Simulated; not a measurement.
# Nb4Ni4Ge4, PBE: a self-consistent calculation at fixed positions

Program: an electronic-structure code (development build), plane waves with its own PAW datasets. The cell is strained, with displaced atoms. It was generated, and needn't be a real material.

## Input

Lengths are in Å, energies in eV and positions fractional. Keys for the starting density, mixing and convergence are left out.

```yaml
crystal:
  lattice:
    - [6.221386, -0.003036, 0.000984]
    - [-0.001813, 3.711598, 0.001652]
    - [0.001125, 0.003163, 7.084203]
  atoms:
    - { symbol: Nb, position: [0.021008, 0.223834, 0.680187] }
    - { symbol: Nb, position: [0.499935, 0.746646, 0.189169] }
    - { symbol: Nb, position: [0.512512, 0.233489, 0.818359] }
    - { symbol: Nb, position: [0.981126, 0.745364, 0.314388] }
    - { symbol: Ni, position: [0.149762, 0.244826, 0.067321] }
    - { symbol: Ni, position: [0.339956, 0.727012, 0.562396] }
    - { symbol: Ni, position: [0.658284, 0.270339, 0.420593] }
    - { symbol: Ni, position: [0.857013, 0.765592, 0.904755] }
    - { symbol: Ge, position: [0.279097, 0.262598, 0.389683] }
    - { symbol: Ge, position: [0.205458, 0.778462, 0.891545] }
    - { symbol: Ge, position: [0.797355, 0.250016, 0.116903] }
    - { symbol: Ge, position: [0.710387, 0.761386, 0.602662] }
kpoints:
  mp_grid: { grid: [3, 5, 3], shift: [0.0, 0.5, 0.5] }
magnetization:
  spin_polarized: false
scf:
  occupations: { method: fermi_dirac }
  lower_state_search: "off"
hamiltonian:
  pseudopotentials: { kind: paw }
  xc: pbe
basis:
  ecutwfc: 420
```

## Result

- Free energy: -58752.5806 eV per cell, -4896.0484 eV per atom (its zero depends on the PAW datasets)
- Energy extrapolated to zero smearing: -58752.4592 eV per cell
- Valence electrons: 180
- k-points at the start of the run: 23
- Spin: not polarised

Electrons near each atom are the smooth valence density's integral over a sphere (radii in Å: Nb 1.40, Ni 1.38, Ge 1.40). The spheres may overlap, only waves up to 11 Å⁻¹ are summed, and the values aren't ionic charges.

| Atom | Electrons |
|---|---|
| Nb 1 | 11.46 |
| Nb 2 | 11.40 |
| Nb 3 | 11.32 |
| Nb 4 | 11.50 |
| Ni 5 | 18.32 |
| Ni 6 | 18.26 |
| Ni 7 | 18.28 |
| Ni 8 | 18.28 |
| Ge 9 | 13.80 |
| Ge 10 | 13.88 |
| Ge 11 | 13.74 |
| Ge 12 | 13.74 |

Long-wave Fourier components of the smooth valence density, as the integral over the cell of the density times exp(-iG·r), in electrons:

| h k l | d, Å | Re | Im |
|---|---|---|---|
| 0 0 1 | 7.084 | -2.06 | -0.42 |
| 1 0 0 | 6.221 | 3.86 | -0.06 |
| 1 0 1 | 4.675 | 26.8 | 1.07 |
| 1 0 -1 | 4.674 | 24.5 | -3.03 |
| 0 1 0 | 3.712 | 1.58 | -0.10 |
| 0 0 2 | 3.542 | 19.9 | 4.87 |
| 0 1 1 | 3.289 | -18.1 | 2.89 |
| 0 1 -1 | 3.287 | 30.9 | -7.11 |
| 1 -1 0 | 3.189 | 4.61 | 0.77 |
| 1 1 0 | 3.186 | 3.46 | 0.32 |
| 2 0 0 | 3.111 | -25.8 | -2.00 |
| 1 0 2 | 3.079 | -1.37 | -5.49 |
| 1 0 -2 | 3.078 | 0.25 | -6.39 |
| 1 -1 -1 | 2.909 | 6.40 | -5.70 |

This state isn't known to be the ground state. Spin polarisation was switched off, and a magnetic state may lie much lower.
